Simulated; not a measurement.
# B7, r2SCAN: a self-consistent calculation at fixed positions

Program: an electronic-structure code (development build), plane waves with its own PAW datasets. The cell is a known structure type with other elements put in, then strained and with its atoms displaced. It was generated, and needn't be a real material.

## Input

Lengths are in Å, energies in eV and positions fractional. Keys for the starting density, mixing and convergence are left out.

```yaml
crystal:
  lattice:
    - [4.039364, 0.08797, 0.036342]
    - [0.08797, 3.777779, -0.062987]
    - [0.036342, -0.062987, 3.858907]
  atoms:
    - { symbol: B, position: [0.211486, 0.504634, 0.497361] }
    - { symbol: B, position: [0.543857, 0.197798, 0.494709] }
    - { symbol: B, position: [0.771232, 0.502349, 0.489689] }
    - { symbol: B, position: [0.50626, 0.795825, 0.499597] }
    - { symbol: B, position: [0.504079, 0.49922, 0.195579] }
    - { symbol: B, position: [0.497174, 0.514883, 0.817212] }
    - { symbol: B, position: [0.004966, 0.988783, 0.999322] }
kpoints:
  mp_grid: { grid: [5, 5, 5], shift: [0.5, 0.0, 0.5] }
magnetization:
  spin_polarized: false
scf:
  occupations: { method: methfessel_paxton, width: 0.1625 }
  lower_state_search: "off"
hamiltonian:
  pseudopotentials: { kind: paw }
  xc: r2scan
basis:
  ecutwfc: 500
```

## Result

- Free energy: -1086.5232 eV per cell, -155.2176 eV per atom (its zero depends on the PAW datasets)
- Energy extrapolated to zero smearing: -1086.5229 eV per cell
- Valence electrons: 21
- k-points at the start of the run: 63
- Spin: not polarised

Electrons near each atom are the smooth valence density's integral over a sphere (radii in Å: B 1.15). The spheres may overlap, only waves up to 11 Å⁻¹ are summed, and the values aren't ionic charges.

| Atom | Electrons |
|---|---|
| B 1 | 3.60 |
| B 2 | 4.08 |
| B 3 | 4.16 |
| B 4 | 4.27 |
| B 5 | 4.25 |
| B 6 | 3.99 |
| B 7 | 1.87 |

Long-wave Fourier components of the smooth valence density, as its integral over the cell times exp(-iG·r), in electrons:

| h k l | d, Å | Re | Im |
|---|---|---|---|
| 1 0 0 | 4.036 | -5.57 | 0.68 |
| 0 0 1 | 3.857 | -4.67 | -0.30 |
| 0 1 0 | 3.773 | -4.80 | 0.39 |
| 1 1 0 | 2.821 | 2.71 | -0.12 |
| 1 0 1 | 2.816 | 2.28 | -0.44 |
| 1 0 -1 | 2.761 | 1.95 | -0.64 |
| 0 1 -1 | 2.744 | 1.78 | -0.16 |
| 1 -1 0 | 2.696 | 1.91 | 0.14 |
| 0 1 1 | 2.653 | 1.39 | 0.17 |
| 1 1 -1 | 2.289 | 1.87 | 0.08 |
| 1 1 1 | 2.265 | 1.85 | -0.01 |
| 1 -1 1 | 2.249 | 2.02 | -0.12 |
| 1 -1 -1 | 2.172 | 2.09 | -0.02 |
| 2 0 0 | 2.018 | 1.75 | -0.58 |

This state isn't known to be the ground state.
